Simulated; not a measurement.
# As4Ce4Te4, r2SCAN: a self-consistent calculation at fixed positions

Program: an electronic-structure code (development build), plane waves with its own PAW datasets. The cell is a known structure type with other elements put in, at an estimated volume. It was generated, and needn't be a real material.

## Input

Lengths are in Å, energies in eV and positions fractional. Keys for the starting density, mixing and convergence are left out.

```yaml
crystal:
  lattice:
    - [18.328579, 0.0, 0.0]
    - [0.0, 4.189301, 0.0]
    - [0.0, 0.0, 4.202778]
  atoms:
    - { symbol: As, position: [0.50068, 0.75, 0.2341] }
    - { symbol: As, position: [0.99932, 0.25, 0.7341] }
    - { symbol: As, position: [0.00068, 0.75, 0.2659] }
    - { symbol: As, position: [0.49932, 0.25, 0.7659] }
    - { symbol: Ce, position: [0.36143, 0.25, 0.2639] }
    - { symbol: Ce, position: [0.13857, 0.75, 0.7639] }
    - { symbol: Ce, position: [0.86143, 0.25, 0.2361] }
    - { symbol: Ce, position: [0.63857, 0.75, 0.7361] }
    - { symbol: Te, position: [0.18658, 0.25, 0.2639] }
    - { symbol: Te, position: [0.31342, 0.75, 0.7639] }
    - { symbol: Te, position: [0.68658, 0.25, 0.2361] }
    - { symbol: Te, position: [0.81342, 0.75, 0.7361] }
kpoints:
  mp_grid: { grid: [1, 4, 4], shift: [0.0, 0.5, 0.5] }
magnetization:
  spin_polarized: false
scf:
  occupations: { method: fermi_dirac }
  lower_state_search: standard
hamiltonian:
  pseudopotentials: { kind: paw }
  xc: r2scan
basis:
  ecutwfc: 500
```

## Result

- Free energy: -73811.5163 eV per cell, -6150.9597 eV per atom (its zero depends on the PAW datasets)
- Energy extrapolated to zero smearing: -73811.1340 eV per cell
- Valence electrons: 172
- k-points at the start of the run: 4
- Spin: not polarised

Electrons near each atom are the smooth valence density's integral over a sphere (radii in Å: As 1.40, Ce 1.40, Te 1.40). The spheres may overlap, only waves up to 11 Å⁻¹ are summed, and the values aren't ionic charges.

| Atom | Electrons |
|---|---|
| As 1 | 13.87 |
| As 2 | 13.87 |
| As 3 | 13.87 |
| As 4 | 13.87 |
| Ce 5 | 9.28 |
| Ce 6 | 9.28 |
| Ce 7 | 9.28 |
| Ce 8 | 9.28 |
| Te 9 | 14.32 |
| Te 10 | 14.32 |
| Te 11 | 14.32 |
| Te 12 | 14.32 |

Long-wave Fourier components of the smooth valence density, as its integral over the cell times exp(-iG·r), in electrons:

| h k l | d, Å | Re | Im |
|---|---|---|---|
| 2 0 0 | 9.164 | 8.08 | 0.00 |
| 4 0 0 | 4.582 | 19.8 | 0.00 |
| 1 0 1 | 4.096 | -4.79 | 0.00 |
| 1 0 -1 | 4.096 | -4.79 | 0.00 |
| 2 0 1 | 3.820 | -7.82 | 0.00 |
| 2 0 -1 | 3.820 | 7.82 | 0.00 |
| 2 1 0 | 3.810 | -7.07 | 0.00 |
| 2 -1 0 | 3.810 | 7.07 | 0.00 |
| 3 0 1 | 3.463 | -2.59 | 0.00 |
| 3 0 -1 | 3.463 | -2.59 | 0.00 |
| 4 0 1 | 3.097 | 31.6 | 0.00 |
| 4 0 -1 | 3.097 | -31.6 | 0.00 |
| 4 1 0 | 3.092 | 33.1 | 0.00 |
| 4 -1 0 | 3.092 | -33.1 | 0.00 |

This state isn't known to be the ground state.
